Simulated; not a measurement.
# Ca2B4, r2SCAN: a self-consistent calculation at fixed positions

Program: an electronic-structure code (development build), plane waves with its own PAW datasets. The cell is a known structure type with other elements put in, at an estimated volume. It was generated, and needn't be a real material.

## Input

Lengths are in Å, energies in eV and positions fractional. Keys for the starting density, mixing and convergence are left out.

```yaml
crystal:
  lattice:
    - [0.0, 3.612455, 3.612455]
    - [3.612455, 0.0, 3.612455]
    - [3.612455, 3.612455, 0.0]
  atoms:
    - { symbol: Ca, position: [0.125, 0.125, 0.125] }
    - { symbol: Ca, position: [0.875, 0.875, 0.875] }
    - { symbol: B, position: [0.5, 0.5, 0.5] }
    - { symbol: B, position: [0.0, 0.5, 0.5] }
    - { symbol: B, position: [0.5, 0.5, 0.0] }
    - { symbol: B, position: [0.5, 0.0, 0.5] }
kpoints:
  mp_grid: { grid: [4, 4, 4], shift: [0.0, 0.0, 0.0] }
magnetization:
  spin_polarized: false
scf:
  occupations: { method: methfessel_paxton, width: 0.0176 }
  lower_state_search: "off"
hamiltonian:
  pseudopotentials: { kind: paw }
  xc: r2scan
basis:
  ecutwfc: 500
```

## Result

- Free energy: -4262.8729 eV per cell, -710.4788 eV per atom (its zero depends on the PAW datasets)
- Energy extrapolated to zero smearing: -4262.8726 eV per cell
- Valence electrons: 32
- k-points at the start of the run: 8
- Spin: not polarised

Electrons near each atom are the smooth valence density's integral over a sphere (radii in Å: Ca 1.40, B 1.15). The spheres may overlap, only waves up to 11 Å⁻¹ are summed, and the values aren't ionic charges.

| Atom | Electrons |
|---|---|
| Ca 1 | 8.51 |
| Ca 2 | 8.51 |
| B 3 | 2.18 |
| B 4 | 2.18 |
| B 5 | 2.18 |
| B 6 | 2.18 |

Long-wave Fourier components of the smooth valence density, as its integral over the cell times exp(-iG·r), in electrons:

| h k l | d, Å | Re | Im |
|---|---|---|---|
| 0 0 1 | 4.171 | 6.04 | 0.00 |
| 0 1 0 | 4.171 | 6.04 | 0.00 |
| 1 0 0 | 4.171 | 6.04 | 0.00 |
| 1 1 1 | 4.171 | -6.04 | 0.00 |
| 1 2 1 | 2.554 | -9.50 | 0.00 |
| 2 1 1 | 2.554 | -9.50 | 0.00 |
| 0 1 -1 | 2.554 | 9.50 | 0.00 |
| 1 0 -1 | 2.554 | 9.50 | 0.00 |
| 1 1 2 | 2.554 | -9.50 | 0.00 |
| 1 -1 0 | 2.554 | 9.50 | 0.00 |
| 0 1 2 | 2.178 | -6.85 | 0.00 |
| 0 2 1 | 2.178 | -6.85 | 0.00 |
| 1 0 2 | 2.178 | -6.85 | 0.00 |
| 1 1 -1 | 2.178 | 6.85 | 0.00 |

This state isn't known to be the ground state.
